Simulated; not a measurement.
# W2Cl6, PBEsol +U: a self-consistent calculation at fixed positions

Program: an electronic-structure code (development build), plane waves with its own PAW datasets. The cell is a known structure type with other elements put in, at an estimated volume. It was generated, and needn't be a real material.

## Input

Lengths are in Å, energies in eV and positions fractional. Keys for the starting density, mixing and convergence are left out.

```yaml
crystal:
  lattice:
    - [6.344494, 0.0, 0.0]
    - [-3.172247, 5.4945, 0.0]
    - [-3.172247, 1.8315, 5.697111]
  atoms:
    - { symbol: W, position: [0.0, 0.0, 0.0], spin: 1.0 }
    - { symbol: W, position: [0.5, 0.5, 0.5], spin: 1.0 }
    - { symbol: Cl, position: [0.8771, 0.75, 0.75] }
    - { symbol: Cl, position: [0.25, 0.3771, 0.75] }
    - { symbol: Cl, position: [0.6229, 0.1229, 0.75] }
    - { symbol: Cl, position: [0.1229, 0.25, 0.25] }
    - { symbol: Cl, position: [0.75, 0.6229, 0.25] }
    - { symbol: Cl, position: [0.3771, 0.8771, 0.25] }
kpoints:
  mp_grid: { grid: [4, 4, 3], shift: [0.5, 0.5, 0.0] }
magnetization:
  spin_polarized: true
scf:
  occupations: { method: gaussian, width: 0.0606 }
hamiltonian:
  pseudopotentials: { kind: paw }
  xc: pbesol
  hubbard:
    projectors: all-electron-ortho-atomic
    sites:
      - { species: W, l: d, u_eff: 0.52 }
      - { species: Cl, l: p, u_eff: 0.0 }
    v: [{ species: [W, Cl], l: [d, p], v: 1.19, r_cut: 2.948 }]
basis:
  ecutwfc: 420
```

## Result

- Free energy: -26883.4820 eV per cell, -3360.4353 eV per atom (its zero depends on the PAW datasets)
- Energy extrapolated to zero smearing: -26883.4820 eV per cell
- Valence electrons: 70
- k-points at the start of the run: 24 (the crystal's symmetry wasn't imposed)
- Spin: collinear
- Total spin moment of the cell: about 0.0 μB

Electrons near each atom are the smooth valence density's integral over a sphere (radii in Å: W 1.40, Cl 1.28). The spheres may overlap, only waves up to 11 Å⁻¹ are summed, and the values aren't ionic charges. The spin moments are the program's own, from other spheres that don't overlap.

| Atom | Electrons | Spin moment, μB |
|---|---|---|
| W 1 | 12.31 | -1.46 |
| W 2 | 12.31 | 1.46 |
| Cl 3 | 6.25 | 0.00 |
| Cl 4 | 6.25 | 0.00 |
| Cl 5 | 6.25 | 0.00 |
| Cl 6 | 6.25 | 0.00 |
| Cl 7 | 6.25 | 0.00 |
| Cl 8 | 6.25 | 0.00 |

Long-wave Fourier components of the smooth valence density, as the integral over the cell of the density times exp(-iG·r), in electrons:

| h k l | d, Å | Re | Im |
|---|---|---|---|
| 0 1 1 | 4.622 | 24.5 | 0.00 |
| 1 -1 0 | 4.622 | 24.5 | 0.00 |
| 1 0 -1 | 4.622 | 24.5 | 0.00 |
| 0 1 -1 | 3.373 | 13.1 | 0.00 |
| 1 0 1 | 3.373 | 13.1 | 0.00 |
| 1 -1 -2 | 3.373 | 13.1 | 0.00 |
| 1 1 0 | 3.172 | 4.90 | 0.00 |
| 1 -2 -1 | 3.172 | 4.90 | 0.00 |
| 2 -1 -1 | 3.172 | 4.90 | 0.00 |
| 0 0 2 | 2.849 | -5.41 | 0.00 |
| 1 1 1 | 2.772 | -14.9 | 0.00 |
| 1 1 -1 | 2.772 | 14.9 | 0.00 |
| 1 -2 0 | 2.772 | -14.9 | 0.00 |
| 1 -2 -2 | 2.772 | 14.9 | 0.00 |

This state isn't known to be the ground state.
